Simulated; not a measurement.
# Pr2Ta2O8, PBE: a self-consistent calculation at fixed positions

Program: an electronic-structure code (development build), plane waves with its own PAW datasets. The cell is a known structure type with other elements put in, then strained and with its atoms displaced. It was generated, and needn't be a real material.

## Input

Lengths are in Å, energies in eV and positions fractional. Keys for the starting density, mixing and convergence are left out.

```yaml
crystal:
  lattice:
    - [5.340149, -0.150213, -0.032773]
    - [-0.154726, 5.504967, -0.009503]
    - [-0.609811, 0.007417, 5.093774]
  atoms:
    - { symbol: Pr, position: [0.276539, 0.760495, 0.029016] }
    - { symbol: Pr, position: [0.751687, 0.220083, 0.971915] }
    - { symbol: Ta, position: [0.229574, 0.34823, 0.46529] }
    - { symbol: Ta, position: [0.740063, 0.678588, 0.516736] }
    - { symbol: O, position: [0.518475, 0.484906, 0.291314] }
    - { symbol: O, position: [0.012896, 0.460936, 0.726967] }
    - { symbol: O, position: [0.515189, 0.532281, 0.731136] }
    - { symbol: O, position: [0.997306, 0.540328, 0.265155] }
    - { symbol: O, position: [0.069067, 0.081919, 0.226433] }
    - { symbol: O, position: [0.414446, 0.082544, 0.726944] }
    - { symbol: O, position: [0.907129, 0.918892, 0.750322] }
    - { symbol: O, position: [0.5727, 0.951874, 0.243968] }
kpoints:
  mp_grid: { grid: [4, 4, 4], shift: [0.5, 0.5, 0.5] }
magnetization:
  spin_polarized: false
scf:
  occupations: { method: fermi_dirac }
  lower_state_search: "off"
hamiltonian:
  pseudopotentials: { kind: paw }
  xc: pbe
basis:
  ecutwfc: 420
```

## Result

- Free energy: -38286.4847 eV per cell, -3190.5404 eV per atom (its zero depends on the PAW datasets)
- Energy extrapolated to zero smearing: -38286.0589 eV per cell
- Valence electrons: 100
- k-points at the start of the run: 32
- Spin: not polarised

Electrons near each atom are the smooth valence density's integral over a sphere (radii in Å: Pr 1.40, Ta 1.40, O 0.95). The spheres may overlap, only waves up to 11 Å⁻¹ are summed, and the values aren't ionic charges.

| Atom | Electrons |
|---|---|
| Pr 1 | 10.70 |
| Pr 2 | 10.72 |
| Ta 3 | 11.85 |
| Ta 4 | 12.09 |
| O 5 | 5.93 |
| O 6 | 5.80 |
| O 7 | 5.86 |
| O 8 | 5.86 |
| O 9 | 5.74 |
| O 10 | 5.68 |
| O 11 | 5.77 |
| O 12 | 5.75 |

Long-wave Fourier components of the smooth valence density, as its integral over the cell times exp(-iG·r), in electrons:

| h k l | d, Å | Re | Im |
|---|---|---|---|
| 0 1 0 | 5.498 | -9.45 | 0.48 |
| 1 0 0 | 5.292 | -0.89 | 1.31 |
| 0 0 1 | 5.090 | -3.95 | -0.95 |
| 1 -1 0 | 3.925 | 2.84 | 4.38 |
| 1 0 -1 | 3.921 | 5.06 | 0.23 |
| 0 1 -1 | 3.743 | 12.5 | -0.93 |
| 0 1 1 | 3.728 | 13.4 | -0.19 |
| 1 1 0 | 3.710 | -4.48 | -0.72 |
| 1 0 1 | 3.459 | -4.06 | -0.39 |
| 1 -1 -1 | 3.253 | -28.0 | -0.43 |
| 1 1 -1 | 3.136 | 26.9 | -0.39 |
| 1 -1 1 | 2.981 | -16.9 | 1.77 |
| 1 1 1 | 2.877 | 17.8 | -0.53 |
| 0 2 0 | 2.749 | 10.7 | -2.46 |

This state isn't known to be the ground state.
